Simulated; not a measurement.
# Cu2FeSnS4, r2SCAN +U: a self-consistent calculation at fixed positions

Program: an electronic-structure code (development build), plane waves with its own PAW datasets. The cell matches entry 9004745 of the Crystallography Open Database, at 1.025 times its volume per atom.

## Input

Lengths are in Å, energies in eV and positions fractional. Keys for the starting density, mixing and convergence are left out.

```yaml
crystal:
  lattice:
    - [-2.74688418, 2.74688418, 5.4065657]
    - [2.74688418, -2.74688418, 5.4065657]
    - [2.74688418, 2.74688418, -5.4065657]
  atoms:
    - { symbol: Cu, position: [0.75, 0.25, 0.5] }
    - { symbol: Cu, position: [0.25, 0.75, 0.5] }
    - { symbol: Fe, position: [0.0, 0.0, 0.0] }
    - { symbol: Sn, position: [0.5, 0.5, 0.0] }
    - { symbol: S, position: [0.62593, 0.62593, 0.51162] }
    - { symbol: S, position: [0.37407, 0.88569, 0.0] }
    - { symbol: S, position: [0.11431, 0.11431, 0.48838] }
    - { symbol: S, position: [0.88569, 0.37407, 0.0] }
kpoints:
  mp_grid: { grid: [4, 4, 5], shift: [0.5, 0.5, 0.5] }
magnetization:
  spin_polarized: true
scf:
  occupations: { method: fermi_dirac }
hamiltonian:
  pseudopotentials: { kind: paw }
  xc: r2scan
  hubbard:
    projectors: all-electron-ortho-atomic
    sites:
      - { species: Cu, l: d, u_eff: 4.7 }
      - { species: Fe, l: d, u_eff: 2.09 }
basis:
  ecutwfc: 500
```

## Result

- Free energy: -27412.6639 eV per cell, -3426.5830 eV per atom (its zero depends on the PAW datasets)
- Energy extrapolated to zero smearing: -27412.6638 eV per cell
- Valence electrons: 92
- k-points at the start of the run: 26
- Spin: collinear
- Total spin moment of the cell: about 4.0 μB

Electrons near each atom are the smooth valence density's integral over a sphere (radii in Å: Cu 1.40, Fe 1.40, Sn 1.40, S 1.32). The spheres may overlap, only waves up to 11 Å⁻¹ are summed, and the values aren't ionic charges. The spin moments are the program's own, from other spheres that don't overlap.

| Atom | Electrons | Spin moment, μB |
|---|---|---|
| Cu 1 | 18.71 | 0.03 |
| Cu 2 | 18.71 | 0.03 |
| Fe 3 | 15.30 | 3.42 |
| Sn 4 | 12.30 | 0.00 |
| S 5 | 5.47 | 0.04 |
| S 6 | 5.47 | 0.04 |
| S 7 | 5.47 | 0.04 |
| S 8 | 5.47 | 0.04 |

Long-wave Fourier components of the smooth valence density, as its integral over the cell times exp(-iG·r), in electrons:

| h k l | d, Å | Re | Im |
|---|---|---|---|
| 1 1 -1 | 5.407 | -10.4 | 0.00 |
| 1 0 -1 | 4.898 | 3.28 | 0.00 |
| 0 1 0 | 4.898 | 3.28 | 0.00 |
| 0 1 -1 | 4.898 | 3.28 | 0.00 |
| 1 0 0 | 4.898 | 3.28 | 0.00 |
| 1 -1 0 | 3.885 | -9.81 | 0.00 |
| 0 0 1 | 3.885 | -9.81 | 0.00 |
| 2 0 -1 | 3.155 | 49.9 | 11.5 |
| 0 2 -1 | 3.155 | 49.9 | 11.5 |
| 1 1 -2 | 3.155 | 49.9 | -11.5 |
| 1 1 0 | 3.155 | 49.9 | -11.5 |
| 2 1 -2 | 3.014 | 2.95 | 0.00 |
| 1 2 -2 | 3.014 | 2.95 | 0.00 |
| 1 2 -1 | 3.014 | 2.95 | 0.00 |

This state isn't known to be the ground state.
